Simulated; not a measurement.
# Ti2S6, r2SCAN +U: a self-consistent calculation at fixed positions

Program: an electronic-structure code (development build), plane waves with its own PAW datasets. The cell is a slab in vacuum. It was generated, and needn't be a real material.

## Input

Lengths are in Å, energies in eV and positions fractional. Keys for the starting density, mixing and convergence are left out.

```yaml
crystal:
  lattice:
    - [10.598988, 0.0, 0.0]
    - [-0.075617, -3.323711, 0.0]
    - [0.0, 0.0, 18.28108]
  atoms:
    - { symbol: Ti, position: [0.943039, 0.259485, 0.167898] }
    - { symbol: Ti, position: [0.604641, 0.761344, 0.195874] }
    - { symbol: S, position: [0.546661, 0.250959, 0.098234] }
    - { symbol: S, position: [0.275013, 0.751012, 0.038499] }
    - { symbol: S, position: [0.026384, 0.260871, 0.023588] }
    - { symbol: S, position: [0.809222, 0.741938, 0.109761] }
    - { symbol: S, position: [0.426972, 0.266008, 0.194363] }
    - { symbol: S, position: [0.115791, 0.768535, 0.168035] }
kpoints:
  mp_grid: { grid: [2, 5, 1], shift: [0.5, 0.5, 0.0] }
magnetization:
  spin_polarized: false
scf:
  occupations: { method: fermi_dirac }
  lower_state_search: "off"
hamiltonian:
  pseudopotentials: { kind: paw }
  xc: r2scan
  hubbard: { projectors: atomic, sites: [{ species: Ti, l: d, u_eff: 2.58 }] }
basis:
  ecutwfc: 500
```

## Result

- Free energy: -10437.4689 eV per cell, -1304.6836 eV per atom (its zero depends on the PAW datasets)
- Energy extrapolated to zero smearing: -10437.3522 eV per cell
- Valence electrons: 60
- k-points at the start of the run: 5
- Spin: not polarised

Electrons near each atom are the smooth valence density's integral over a sphere (radii in Å: Ti 1.40, S 1.32). The spheres may overlap, only waves up to 11 Å⁻¹ are summed, and the values aren't ionic charges.

| Atom | Electrons |
|---|---|
| Ti 1 | 10.72 |
| Ti 2 | 10.69 |
| S 3 | 5.27 |
| S 4 | 4.76 |
| S 5 | 4.81 |
| S 6 | 5.32 |
| S 7 | 5.31 |
| S 8 | 5.18 |

Eigenvalues of the Hubbard occupation matrices (for one spin):

- Ti 1 3d: 0.22 0.24 0.27 0.44 0.59
- Ti 2 3d: 0.10 0.15 0.43 0.45 0.60

Long-wave Fourier components of the smooth valence density, as its integral over the cell times exp(-iG·r), in electrons:

| h k l | d, Å | Re | Im |
|---|---|---|---|
| 0 0 1 | 18.281 | 35.5 | -41.2 |
| 1 0 0 | 10.596 | 2.26 | 4.90 |
| 1 0 1 | 9.168 | 11.4 | 2.02 |
| 1 0 -1 | 9.168 | -2.62 | -0.77 |
| 0 0 2 | 9.140 | -8.35 | -39.6 |
| 1 0 2 | 6.921 | 12.3 | -9.13 |
| 1 0 -2 | 6.921 | -0.58 | -5.34 |
| 0 0 3 | 6.094 | -24.0 | -6.21 |
| 2 0 0 | 5.298 | 13.5 | -3.54 |
| 1 0 3 | 5.282 | 1.30 | -14.9 |
| 1 0 -3 | 5.282 | 1.79 | -5.67 |
| 2 0 1 | 5.089 | 2.71 | -11.9 |
| 2 0 -1 | 5.089 | 9.45 | 10.5 |
| 2 0 2 | 4.584 | -7.87 | -5.74 |

This state isn't known to be the ground state.
